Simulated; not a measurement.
# La2O2I2Cu4S3K, a composed functional: a self-consistent calculation at fixed positions

Program: an electronic-structure code (development build), plane waves with its own PAW datasets. The cell is a stack of two films. It was generated, and needn't be a real material.

## Input

Lengths are in Å, energies in eV and positions fractional. Keys for the starting density, mixing and convergence are left out.

```yaml
crystal:
  lattice:
    - [4.058407, 0.040468, -0.061023]
    - [-0.040468, -4.139473, 0.001479]
    - [-0.294228, -0.007133, 19.534305]
  atoms:
    - { symbol: La, position: [0.922874, 0.570745, 0.31526] }
    - { symbol: La, position: [0.359439, 0.090236, 0.176892] }
    - { symbol: O, position: [0.398275, 0.653146, 0.250529] }
    - { symbol: O, position: [0.866295, 0.122949, 0.24349] }
    - { symbol: I, position: [0.893653, 0.579083, 0.078316] }
    - { symbol: I, position: [0.385304, 0.174142, 0.416295] }
    - { symbol: Cu, position: [0.15825, 0.122148, 0.936556] }
    - { symbol: Cu, position: [0.731979, 0.590996, 0.943283] }
    - { symbol: Cu, position: [0.233493, 0.115559, 0.790386] }
    - { symbol: Cu, position: [0.681108, 0.616557, 0.790296] }
    - { symbol: S, position: [0.19503, 0.618792, 0.866218] }
    - { symbol: S, position: [0.719293, 0.126225, 0.542576] }
    - { symbol: S, position: [0.683966, 0.094851, 0.729531] }
    - { symbol: K, position: [0.205089, 0.621116, 0.637359] }
kpoints:
  mp_grid: { grid: [5, 4, 1], shift: [0.5, 0.5, 0.0] }
magnetization:
  spin_polarized: false
scf:
  occupations: { method: fermi_dirac, width: 0.0142 }
  lower_state_search: "off"
hamiltonian:
  pseudopotentials: { kind: paw }
  xc: { exchange: r2scan, correlation: pbesol }
basis:
  ecutwfc: 500
```

## Result

- Free energy: -59591.8676 eV per cell, -4256.5620 eV per atom (its zero depends on the PAW datasets)
- Energy extrapolated to zero smearing: -59591.8640 eV per cell
- Valence electrons: 171
- k-points at the start of the run: 10
- Spin: not polarised

Electrons near each atom are the smooth valence density's integral over a sphere (radii in Å: La 1.40, O 0.95, I 1.40, Cu 1.40, S 1.32, K 1.40). The spheres may overlap, only waves up to 11 Å⁻¹ are summed, and the values aren't ionic charges.

| Atom | Electrons |
|---|---|
| La 1 | 8.19 |
| La 2 | 8.17 |
| O 3 | 5.72 |
| O 4 | 5.72 |
| I 5 | 15.18 |
| I 6 | 15.11 |
| Cu 7 | 18.22 |
| Cu 8 | 18.27 |
| Cu 9 | 18.53 |
| Cu 10 | 18.48 |
| S 11 | 5.44 |
| S 12 | 5.04 |
| S 13 | 5.45 |
| K 14 | 7.83 |

Long-wave Fourier components of the smooth valence density, as its integral over the cell times exp(-iG·r), in electrons:

| h k l | d, Å | Re | Im |
|---|---|---|---|
| 0 0 1 | 19.528 | 37.1 | 21.3 |
| 0 0 2 | 9.764 | -15.3 | 35.7 |
| 0 0 3 | 6.509 | -8.23 | -1.40 |
| 0 0 4 | 4.882 | 11.8 | 4.02 |
| 0 1 0 | 4.139 | -8.25 | -5.67 |
| 1 0 0 | 4.056 | 3.82 | -2.62 |
| 0 1 1 | 4.049 | -17.7 | 12.1 |
| 0 1 -1 | 4.049 | -10.3 | 11.7 |
| 1 0 -1 | 3.996 | 16.5 | 12.9 |
| 1 0 1 | 3.948 | 21.2 | 8.25 |
| 0 0 5 | 3.905 | 19.5 | 20.4 |
| 0 1 2 | 3.811 | 6.55 | 0.11 |
| 0 1 -2 | 3.810 | -17.1 | -10.1 |
| 1 0 -2 | 3.787 | 1.53 | 12.0 |

This state isn't known to be the ground state.
